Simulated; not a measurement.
# Er2S4Rb2, a composed functional: a self-consistent calculation at fixed positions

Program: an electronic-structure code (development build), plane waves with its own PAW datasets. The cell is strained, with displaced atoms. It was generated, and needn't be a real material.

## Input

Lengths are in Å, energies in eV and positions fractional. Keys for the starting density, mixing and convergence are left out.

```yaml
crystal:
  lattice:
    - [5.859756, 3.36879, -0.080653]
    - [-1.946156, 3.3565, -0.082939]
    - [1.95541, 0.943377, 7.461723]
  atoms:
    - { symbol: Er, position: [0.005677, 0.501372, 0.489704] }
    - { symbol: Er, position: [0.501126, 0.016586, 0.506904] }
    - { symbol: S, position: [0.262013, 0.486989, 0.694376] }
    - { symbol: S, position: [0.771247, 0.99427, 0.687325] }
    - { symbol: S, position: [0.231615, 0.986954, 0.308198] }
    - { symbol: S, position: [0.735221, 0.492092, 0.314626] }
    - { symbol: Rb, position: [0.998469, 0.000791, 0.995505] }
    - { symbol: Rb, position: [0.502841, 0.509069, 0.006788] }
kpoints:
  mp_grid: { grid: [3, 5, 3], shift: [0.5, 0.5, 0.0] }
magnetization:
  spin_polarized: false
scf:
  occupations: { method: fermi_dirac }
  lower_state_search: "off"
hamiltonian:
  pseudopotentials: { kind: paw }
  xc:
    exchange: { pbe: { weight: 1.0, kappa: 0.73, mu: 0.2007 } }
    correlation: pbe
total_charge: -2
basis:
  ecutwfc: 420
```

## Result

- Free energy: -34216.2499 eV per cell, -4277.0312 eV per atom (its zero depends on the PAW datasets)
- Energy extrapolated to zero smearing: -34215.7134 eV per cell
- Valence electrons: 88
- k-points at the start of the run: 23
- Spin: not polarised

Electrons near each atom are the smooth valence density's integral over a sphere (radii in Å: Er 1.40, S 1.32, Rb 1.40). The spheres may overlap, only waves up to 11 Å⁻¹ are summed, and the values aren't ionic charges.

| Atom | Electrons |
|---|---|
| Er 1 | 20.34 |
| Er 2 | 20.31 |
| S 3 | 5.54 |
| S 4 | 5.54 |
| S 5 | 5.55 |
| S 6 | 5.55 |
| Rb 7 | 7.58 |
| Rb 8 | 7.57 |

Long-wave Fourier components of the smooth valence density, as its integral over the cell times exp(-iG·r), in electrons:

| h k l | d, Å | Re | Im |
|---|---|---|---|
| 0 0 1 | 7.482 | -33.1 | -0.48 |
| 1 0 0 | 6.514 | 0.41 | -0.38 |
| 1 0 1 | 5.729 | -0.11 | -1.08 |
| 1 0 -1 | 4.369 | -0.08 | 1.69 |
| 0 1 0 | 3.877 | -0.08 | -1.38 |
| 0 0 2 | 3.741 | 32.4 | 0.71 |
| 1 0 2 | 3.699 | -0.19 | 4.26 |
| 0 1 -1 | 3.504 | -0.28 | -0.18 |
| 0 1 1 | 3.385 | 0.41 | 3.71 |
| 1 1 0 | 3.344 | -20.2 | 2.18 |
| 2 0 1 | 3.329 | -19.5 | 0.83 |
| 1 -1 0 | 3.320 | -20.3 | -0.92 |
| 2 0 0 | 3.257 | 27.8 | -1.39 |
| 1 -1 1 | 3.250 | 28.0 | 2.42 |

This state isn't known to be the ground state.
